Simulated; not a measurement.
# O4Ga2Au2Pr6C3B2Br3, PBE: a self-consistent calculation at fixed positions

Program: an electronic-structure code (development build), plane waves with its own PAW datasets. The cell is a stack of two films. It was generated, and needn't be a real material.

## Input

Lengths are in Å, energies in eV and positions fractional. Keys for the starting density, mixing and convergence are left out.

```yaml
crystal:
  lattice:
    - [3.415231, -0.063562, -0.019713]
    - [-0.559938, -10.620073, 0.204283]
    - [-0.068372, -0.222925, 11.389218]
  atoms:
    - { symbol: O, position: [0.855719, 0.405823, 0.163847] }
    - { symbol: O, position: [0.084416, 0.910726, 0.199032] }
    - { symbol: O, position: [0.006049, 0.72751, 0.08476] }
    - { symbol: O, position: [0.261527, 0.240366, 0.123533] }
    - { symbol: Ga, position: [0.789364, 0.299977, 0.028849] }
    - { symbol: Ga, position: [0.551685, 0.815887, 0.147854] }
    - { symbol: Au, position: [0.936001, 0.568126, 0.126068] }
    - { symbol: Au, position: [0.168658, 0.073853, 0.159319] }
    - { symbol: Pr, position: [0.276788, 0.708086, 0.894256] }
    - { symbol: Pr, position: [0.270764, 0.167466, 0.573253] }
    - { symbol: Pr, position: [0.769722, 0.963299, 0.367905] }
    - { symbol: Pr, position: [0.782239, 0.369307, 0.390214] }
    - { symbol: C, position: [0.272071, 0.165726, 0.382673] }
    - { symbol: B, position: [0.767059, 0.498702, 0.778677] }
    - { symbol: B, position: [0.776531, 0.370811, 0.685106] }
    - { symbol: Br, position: [0.766929, 0.002983, 0.867382] }
    - { symbol: Br, position: [0.786041, 0.872143, 0.599689] }
    - { symbol: Br, position: [0.282687, 0.663443, 0.377332] }
    - { symbol: Pr, position: [0.274513, 0.301583, 0.851256] }
    - { symbol: Pr, position: [0.26821, 0.563084, 0.610494] }
    - { symbol: C, position: [0.778715, 0.501324, 0.889436] }
    - { symbol: C, position: [0.772354, 0.374443, 0.574899] }
kpoints:
  mp_grid: { grid: [5, 2, 2], shift: [0.0, 0.5, 0.0] }
magnetization:
  spin_polarized: false
scf:
  occupations: { method: fermi_dirac, width: 0.0567 }
  lower_state_search: "off"
hamiltonian:
  pseudopotentials: { kind: paw }
  xc: pbe
total_charge: 1
basis:
  ecutwfc: 420
```

## Result

- Free energy: -87158.9790 eV per cell, -3961.7718 eV per atom (its zero depends on the PAW datasets)
- Energy extrapolated to zero smearing: -87158.5105 eV per cell
- Valence electrons: 204
- k-points at the start of the run: 10
- Spin: not polarised

Electrons near each atom are the smooth valence density's integral over a sphere (radii in Å: O 0.95, Ga 1.40, Au 1.40, Pr 1.40, C 1.06, B 1.15, Br 1.40). The spheres may overlap, only waves up to 11 Å⁻¹ are summed, and the values aren't ionic charges.

| Atom | Electrons |
|---|---|
| O 1 | 5.79 |
| O 2 | 5.85 |
| O 3 | 5.88 |
| O 4 | 5.72 |
| Ga 5 | 12.44 |
| Ga 6 | 12.15 |
| Au 7 | 18.87 |
| Au 8 | 18.67 |
| Pr 9 | 10.39 |
| Pr 10 | 10.61 |
| Pr 11 | 10.49 |
| Pr 12 | 10.59 |
| C 13 | 3.55 |
| B 14 | 3.88 |
| B 15 | 3.91 |
| Br 16 | 6.00 |
| Br 17 | 6.09 |
| Br 18 | 6.09 |
| Pr 19 | 10.61 |
| Pr 20 | 10.50 |
| C 21 | 4.05 |
| C 22 | 4.37 |

Long-wave Fourier components of the smooth valence density, as its integral over the cell times exp(-iG·r), in electrons:

| h k l | d, Å | Re | Im |
|---|---|---|---|
| 0 0 1 | 11.382 | 26.2 | -33.6 |
| 0 1 0 | 10.623 | -9.83 | -11.0 |
| 0 1 1 | 7.920 | -0.05 | -10.8 |
| 0 1 -1 | 7.620 | -12.9 | 23.9 |
| 0 0 2 | 5.691 | 4.96 | -34.9 |
| 0 2 0 | 5.311 | -2.12 | 0.77 |
| 0 1 2 | 5.099 | -5.74 | -6.24 |
| 0 1 -2 | 4.938 | -15.3 | -10.9 |
| 0 2 1 | 4.886 | -14.5 | -10.8 |
| 0 2 -1 | 4.743 | -13.1 | 6.06 |
| 0 2 2 | 3.960 | -32.6 | -7.66 |
| 0 2 -2 | 3.810 | -4.65 | 1.62 |
| 0 0 3 | 3.794 | -34.5 | -10.1 |
| 0 1 3 | 3.618 | -11.4 | 2.90 |

This state isn't known to be the ground state.
